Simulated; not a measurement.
# F6Rb2Th, LDA: a self-consistent calculation at fixed positions

Program: an electronic-structure code (development build), plane waves with its own PAW datasets. The cell is a known structure type with other elements put in, at an estimated volume, with no exact symmetry. It was generated, and needn't be a real material.

## Input

Lengths are in Å, energies in eV and positions fractional. Keys for the starting density, mixing and convergence are left out.

```yaml
crystal:
  lattice:
    - [3.45744915, 6.02153455, -0.01693264]
    - [-3.54819836, 6.07392841, 0.11854058]
    - [-0.07574666, 0.0328003, 3.93011647]
  atoms:
    - { symbol: F, position: [0.223372, 0.783869, 0.504747] }
    - { symbol: F, position: [0.789369, 0.003572, 0.466163] }
    - { symbol: F, position: [0.991431, 0.235919, 0.523872] }
    - { symbol: Rb, position: [0.347792, 0.325242, 0.510958] }
    - { symbol: Rb, position: [0.652208, 0.662513, 0.519083] }
    - { symbol: F, position: [0.63359, 0.372344, 0.011142] }
    - { symbol: F, position: [0.372644, 0.004842, 0.979903] }
    - { symbol: F, position: [0.010525, 0.647067, 0.001439] }
    - { symbol: Th, position: [0.985584, 0.013342, 0.013761] }
kpoints:
  mp_grid: { grid: [3, 3, 5], shift: [0.5, 0.5, 0.0] }
magnetization:
  spin_polarized: false
scf:
  occupations: { method: fermi_dirac }
  lower_state_search: "off"
hamiltonian:
  pseudopotentials: { kind: paw }
  xc: lda
basis:
  ecutwfc: 420
```

## Result

- Free energy: -23990.8564 eV per cell, -2665.6507 eV per atom (its zero depends on the PAW datasets)
- Energy extrapolated to zero smearing: -23990.8564 eV per cell
- Valence electrons: 72
- k-points at the start of the run: 23
- Spin: not polarised

Electrons near each atom are the smooth valence density's integral over a sphere (radii in Å: F 0.96, Rb 1.40, Th 1.40). The spheres may overlap, only waves up to 11 Å⁻¹ are summed, and the values aren't ionic charges.

| Atom | Electrons |
|---|---|
| F 1 | 6.66 |
| F 2 | 6.70 |
| F 3 | 6.67 |
| Rb 4 | 7.45 |
| Rb 5 | 7.46 |
| F 6 | 6.64 |
| F 7 | 6.62 |
| F 8 | 6.63 |
| Th 9 | 8.31 |

Long-wave Fourier components of the smooth valence density, as its integral over the cell times exp(-iG·r), in electrons:

| h k l | d, Å | Re | Im |
|---|---|---|---|
| 0 1 0 | 6.098 | 8.11 | -0.88 |
| 1 1 0 | 6.047 | 9.87 | 0.00 |
| 1 0 0 | 6.021 | 7.11 | 0.67 |
| 0 0 1 | 3.928 | -5.11 | 0.64 |
| 1 2 0 | 3.515 | 1.67 | -3.46 |
| 1 -1 0 | 3.501 | 2.49 | -5.00 |
| 2 1 0 | 3.472 | 4.73 | 7.88 |
| 0 1 1 | 3.366 | 0.30 | -0.65 |
| 1 0 -1 | 3.328 | -2.21 | 0.74 |
| 1 1 1 | 3.318 | 1.77 | -0.42 |
| 1 1 -1 | 3.269 | -4.01 | 2.96 |
| 1 0 1 | 3.253 | 1.57 | -0.44 |
| 0 1 -1 | 3.241 | -0.45 | 1.17 |
| 0 2 0 | 3.049 | -1.70 | -0.08 |

This state isn't known to be the ground state.
